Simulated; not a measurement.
# Ge2Tb2Ti2, PBE +U: a self-consistent calculation at fixed positions

Program: an electronic-structure code (development build), plane waves with its own PAW datasets. The cell is strained, with displaced atoms. It was generated, and needn't be a real material.

## Input

Lengths are in Å, energies in eV and positions fractional. Keys for the starting density, mixing and convergence are left out.

```yaml
crystal:
  lattice:
    - [4.05597, 0.004701, -0.04013]
    - [0.004701, 4.022567, 0.028033]
    - [-0.07586, 0.052993, 7.625354]
  atoms:
    - { symbol: Ge, position: [0.23287, 0.220287, 0.24062] }
    - { symbol: Ge, position: [0.723269, 0.760666, 0.752138] }
    - { symbol: Tb, position: [0.228377, 0.179424, 0.695351], spin: 6.0 }
    - { symbol: Tb, position: [0.826497, 0.824829, 0.357823], spin: 6.0 }
    - { symbol: Ti, position: [0.803237, 0.247331, 0.994714], spin: 1.0 }
    - { symbol: Ti, position: [0.270325, 0.733033, 0.98871], spin: 1.0 }
kpoints:
  mp_grid: { grid: [5, 5, 3], shift: [0.5, 0.5, 0.0] }
magnetization:
  spin_polarized: true
scf:
  occupations: { method: fermi_dirac }
hamiltonian:
  pseudopotentials: { kind: paw }
  xc: pbe
  hubbard:
    projectors: all-electron-ortho-atomic
    sites:
      - { species: Tb, l: f, u_eff: 7.3 }
      - { species: Ti, l: d, u_eff: 5.84 }
basis:
  ecutwfc: 420
```

## Result

- Free energy: -33468.7164 eV per cell, -5578.1194 eV per atom (its zero depends on the PAW datasets)
- Energy extrapolated to zero smearing: -33468.6673 eV per cell
- Valence electrons: 90
- k-points at the start of the run: 38
- Spin: collinear
- Total spin moment of the cell: about 17.2 μB

Electrons near each atom are the smooth valence density's integral over a sphere (radii in Å: Ge 1.40, Tb 1.40, Ti 1.40). The spheres may overlap, only waves up to 11 Å⁻¹ are summed, and the values aren't ionic charges. The spin moments are the program's own, from other spheres that don't overlap.

| Atom | Electrons | Spin moment, μB |
|---|---|---|
| Ge 1 | 13.30 | -0.09 |
| Ge 2 | 13.37 | -0.09 |
| Tb 3 | 16.99 | 6.18 |
| Tb 4 | 16.85 | 6.09 |
| Ti 5 | 10.99 | 1.52 |
| Ti 6 | 10.95 | 1.53 |

Long-wave Fourier components of the smooth valence density, as its integral over the cell times exp(-iG·r), in electrons:

| h k l | d, Å | Re | Im |
|---|---|---|---|
| 0 0 1 | 7.624 | 6.11 | 3.99 |
| 1 0 0 | 4.055 | 9.49 | -2.02 |
| 0 1 0 | 4.022 | 14.4 | -0.10 |
| 0 0 2 | 3.812 | -18.4 | 5.43 |
| 1 0 -1 | 3.610 | -2.93 | 2.22 |
| 0 1 1 | 3.578 | -7.59 | -4.53 |
| 1 0 1 | 3.551 | -2.38 | -9.72 |
| 0 1 -1 | 3.537 | -4.68 | -3.21 |
| 1 1 0 | 2.859 | -20.3 | -3.16 |
| 1 -1 0 | 2.852 | 26.7 | 2.07 |
| 1 0 -2 | 2.805 | 16.7 | 2.19 |
| 0 1 2 | 2.786 | -25.1 | 6.75 |
| 1 0 2 | 2.750 | -17.0 | 9.62 |
| 0 1 -2 | 2.748 | 9.67 | 3.56 |

A later search on this cell and these settings reached a lower state, so the state above isn't the ground state. An open f shell has many self-consistent states, and a run often ends in a higher one.
